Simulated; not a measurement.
# Na7Cl8, r2SCAN: a self-consistent calculation at fixed positions

Program: an electronic-structure code (development build), plane waves with its own PAW datasets. The cell is a crystal's, with a point defect. It was generated, and needn't be a real material.

## Input

Lengths are in Å, energies in eV and positions fractional. Keys for the starting density, mixing and convergence are left out.

```yaml
crystal:
  lattice:
    - [0.0, 5.59517138, 5.59517138]
    - [5.59517138, 0.0, 5.59517138]
    - [5.59517138, 5.59517138, 0.0]
  atoms:
    - { symbol: Na, position: [0.0, 0.0, 0.5] }
    - { symbol: Na, position: [0.0, 0.5, 0.0] }
    - { symbol: Na, position: [0.0, 0.5, 0.5] }
    - { symbol: Na, position: [0.5, 0.0, 0.0] }
    - { symbol: Na, position: [0.5, 0.0, 0.5] }
    - { symbol: Na, position: [0.5, 0.5, 0.0] }
    - { symbol: Na, position: [0.5, 0.5, 0.5] }
    - { symbol: Cl, position: [0.25, 0.25, 0.25] }
    - { symbol: Cl, position: [0.25, 0.25, 0.75], spin: 0.1667 }
    - { symbol: Cl, position: [0.25, 0.75, 0.25], spin: 0.1667 }
    - { symbol: Cl, position: [0.25, 0.75, 0.75], spin: 0.1667 }
    - { symbol: Cl, position: [0.75, 0.25, 0.25], spin: 0.1667 }
    - { symbol: Cl, position: [0.75, 0.25, 0.75], spin: 0.1667 }
    - { symbol: Cl, position: [0.75, 0.75, 0.25], spin: 0.1667 }
    - { symbol: Cl, position: [0.75, 0.75, 0.75] }
kpoints:
  mp_grid: { grid: [3, 3, 3], shift: [0.0, 0.0, 0.0] }
magnetization:
  spin_polarized: true
scf:
  occupations: { method: fermi_dirac, width: 0.0889 }
hamiltonian:
  pseudopotentials: { kind: paw }
  xc: r2scan
basis:
  ecutwfc: 500
```

## Result

- Free energy: -19116.6002 eV per cell, -1274.4400 eV per atom (its zero depends on the PAW datasets)
- Energy extrapolated to zero smearing: -19116.4754 eV per cell
- Valence electrons: 119
- k-points at the start of the run: 4
- Spin: collinear
- Total spin moment of the cell: about 0.4 μB

Electrons near each atom are the smooth valence density's integral over a sphere (radii in Å: Na 1.40, Cl 1.28). The spheres may overlap, only waves up to 11 Å⁻¹ are summed, and the values aren't ionic charges. The spin moments are the program's own, from other spheres that don't overlap.

| Atom | Electrons | Spin moment, μB |
|---|---|---|
| Na 1 | 8.26 | 0.00 |
| Na 2 | 8.26 | 0.00 |
| Na 3 | 8.26 | 0.00 |
| Na 4 | 8.26 | 0.00 |
| Na 5 | 8.26 | 0.00 |
| Na 6 | 8.26 | 0.00 |
| Na 7 | 8.28 | 0.00 |
| Cl 8 | 6.25 | 0.01 |
| Cl 9 | 6.20 | 0.07 |
| Cl 10 | 6.20 | 0.07 |
| Cl 11 | 6.20 | 0.07 |
| Cl 12 | 6.20 | 0.07 |
| Cl 13 | 6.20 | 0.07 |
| Cl 14 | 6.20 | 0.07 |
| Cl 15 | 6.25 | 0.01 |

Long-wave Fourier components of the smooth valence density, as its integral over the cell times exp(-iG·r), in electrons:

| h k l | d, Å | Re | Im |
|---|---|---|---|
| 0 0 1 | 6.461 | -8.11 | 0.00 |
| 0 1 0 | 6.461 | -8.11 | 0.00 |
| 1 0 0 | 6.461 | -8.11 | 0.00 |
| 1 1 1 | 6.461 | -8.11 | 0.00 |
| 0 1 1 | 5.595 | -7.89 | 0.00 |
| 1 0 1 | 5.595 | -7.89 | 0.00 |
| 1 1 0 | 5.595 | -7.89 | 0.00 |
| 0 1 -1 | 3.956 | -7.23 | 0.00 |
| 1 0 -1 | 3.956 | -7.23 | 0.00 |
| 1 1 2 | 3.956 | -7.23 | 0.00 |
| 1 2 1 | 3.956 | -7.23 | 0.00 |
| 1 -1 0 | 3.956 | -7.23 | 0.00 |
| 2 1 1 | 3.956 | -7.23 | 0.00 |
| 0 1 2 | 3.374 | -6.91 | 0.00 |

This state isn't known to be the ground state.
